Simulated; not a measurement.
# Rb, r2SCAN: a self-consistent calculation at fixed positions

Program: an electronic-structure code (development build), plane waves with its own PAW datasets. The cell is a known structure type with other elements put in, at an estimated volume. It was generated, and needn't be a real material.

## Input

Lengths are in Å, energies in eV and positions fractional. Keys for the starting density, mixing and convergence are left out.

```yaml
crystal:
  lattice:
    - [0.0, 3.218508, 3.218508]
    - [3.218508, 0.0, 3.218508]
    - [3.218508, 3.218508, 0.0]
  atoms:
    - { symbol: Rb, position: [0.0, 0.0, 0.0] }
kpoints:
  mp_grid: { grid: [5, 5, 5], shift: [0.0, 0.0, 0.0] }
magnetization:
  spin_polarized: false
scf:
  occupations: { method: gaussian, width: 0.0116 }
  lower_state_search: "off"
hamiltonian:
  pseudopotentials: { kind: paw }
  xc: r2scan
basis:
  ecutwfc: 500
```

## Result

- Free energy: -3277.9108 eV per cell, -3277.9108 eV per atom (its zero depends on the PAW datasets)
- Energy extrapolated to zero smearing: -3277.9107 eV per cell
- Valence electrons: 9
- k-points at the start of the run: 10
- Spin: not polarised

Electrons near each atom are the smooth valence density's integral over a sphere (radii in Å: Rb 1.40). The spheres may overlap, only waves up to 11 Å⁻¹ are summed, and the values aren't ionic charges.

| Atom | Electrons |
|---|---|
| Rb 1 | 7.45 |

Long-wave Fourier components of the smooth valence density, as its integral over the cell times exp(-iG·r), in electrons:

| h k l | d, Å | Re | Im |
|---|---|---|---|
| 0 0 1 | 3.716 | 5.18 | 0.00 |
| 0 1 0 | 3.716 | 5.18 | 0.00 |
| 1 0 0 | 3.716 | 5.18 | 0.00 |
| 1 1 1 | 3.716 | 5.18 | 0.00 |
| 0 1 1 | 3.219 | 4.54 | 0.00 |
| 1 0 1 | 3.219 | 4.54 | 0.00 |
| 1 1 0 | 3.219 | 4.54 | 0.00 |
| 0 1 -1 | 2.276 | 2.62 | 0.00 |
| 1 0 -1 | 2.276 | 2.62 | 0.00 |
| 1 1 2 | 2.276 | 2.62 | 0.00 |
| 1 -1 0 | 2.276 | 2.62 | 0.00 |
| 1 2 1 | 2.276 | 2.62 | 0.00 |
| 2 1 1 | 2.276 | 2.62 | 0.00 |
| 1 1 -1 | 1.941 | 1.68 | 0.00 |

This state isn't known to be the ground state.
